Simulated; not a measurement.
# Tm4Hg4, PBE: a self-consistent calculation at fixed positions

Program: an electronic-structure code (development build), plane waves with its own PAW datasets. The cell is strained, with displaced atoms. It was generated, and needn't be a real material.

## Input

Lengths are in Å, energies in eV and positions fractional. Keys for the starting density, mixing and convergence are left out.

```yaml
crystal:
  lattice:
    - [7.191347, 3.437661, 0.161579]
    - [-0.130464, 7.13625, 0.185103]
    - [0.034514, 0.092551, 3.456263]
  atoms:
    - { symbol: Tm, position: [0.259042, 0.151177, 0.508049] }
    - { symbol: Tm, position: [0.23452, 0.65713, 0.540551] }
    - { symbol: Tm, position: [0.775805, 0.375669, 0.429376] }
    - { symbol: Tm, position: [0.764715, 0.856534, 0.475589] }
    - { symbol: Hg, position: [0.028782, 0.937445, 0.081004] }
    - { symbol: Hg, position: [0.988634, 0.540774, 0.030676] }
    - { symbol: Hg, position: [0.50039, 0.214453, 0.936632] }
    - { symbol: Hg, position: [0.504827, 0.732681, 0.912901] }
kpoints:
  mp_grid: { grid: [3, 3, 5], shift: [0.5, 0.0, 0.5] }
magnetization:
  spin_polarized: false
scf:
  occupations: { method: fermi_dirac }
  lower_state_search: "off"
hamiltonian:
  pseudopotentials: { kind: paw }
  xc: pbe
basis:
  ecutwfc: 420
```

## Result

- Free energy: -106900.4529 eV per cell, -13362.5566 eV per atom (its zero depends on the PAW datasets)
- Energy extrapolated to zero smearing: -106899.7593 eV per cell
- Valence electrons: 172
- k-points at the start of the run: 23
- Spin: not polarised

Electrons near each atom are the smooth valence density's integral over a sphere (radii in Å: Tm 1.40, Hg 1.40). The spheres may overlap, only waves up to 11 Å⁻¹ are summed, and the values aren't ionic charges.

| Atom | Electrons |
|---|---|
| Tm 1 | 20.99 |
| Tm 2 | 21.17 |
| Tm 3 | 20.92 |
| Tm 4 | 21.09 |
| Hg 5 | 18.92 |
| Hg 6 | 18.92 |
| Hg 7 | 18.80 |
| Hg 8 | 18.79 |

Long-wave Fourier components of the smooth valence density, as the integral over the cell of the density times exp(-iG·r), in electrons:

| h k l | d, Å | Re | Im |
|---|---|---|---|
| 1 0 0 | 7.252 | 5.89 | -1.63 |
| 0 1 0 | 6.491 | 0.02 | 13.9 |
| 1 1 0 | 6.303 | -6.99 | 6.06 |
| 1 -1 0 | 4.071 | -4.32 | -16.7 |
| 2 1 0 | 3.933 | 9.11 | 1.51 |
| 2 0 0 | 3.626 | -11.7 | 3.41 |
| 1 2 0 | 3.563 | -15.3 | 23.1 |
| 0 0 1 | 3.452 | -15.1 | -1.56 |
| 0 2 0 | 3.245 | -19.5 | -3.98 |
| 2 2 0 | 3.152 | 5.17 | -7.93 |
| 1 0 1 | 3.143 | 9.36 | -21.0 |
| 1 1 1 | 3.102 | -1.09 | 0.88 |
| 0 1 1 | 3.099 | -5.16 | 3.22 |
| 1 0 -1 | 3.092 | -16.6 | 21.9 |

This state isn't known to be the ground state. Spin polarisation was switched off, and a magnetic state may lie much lower.
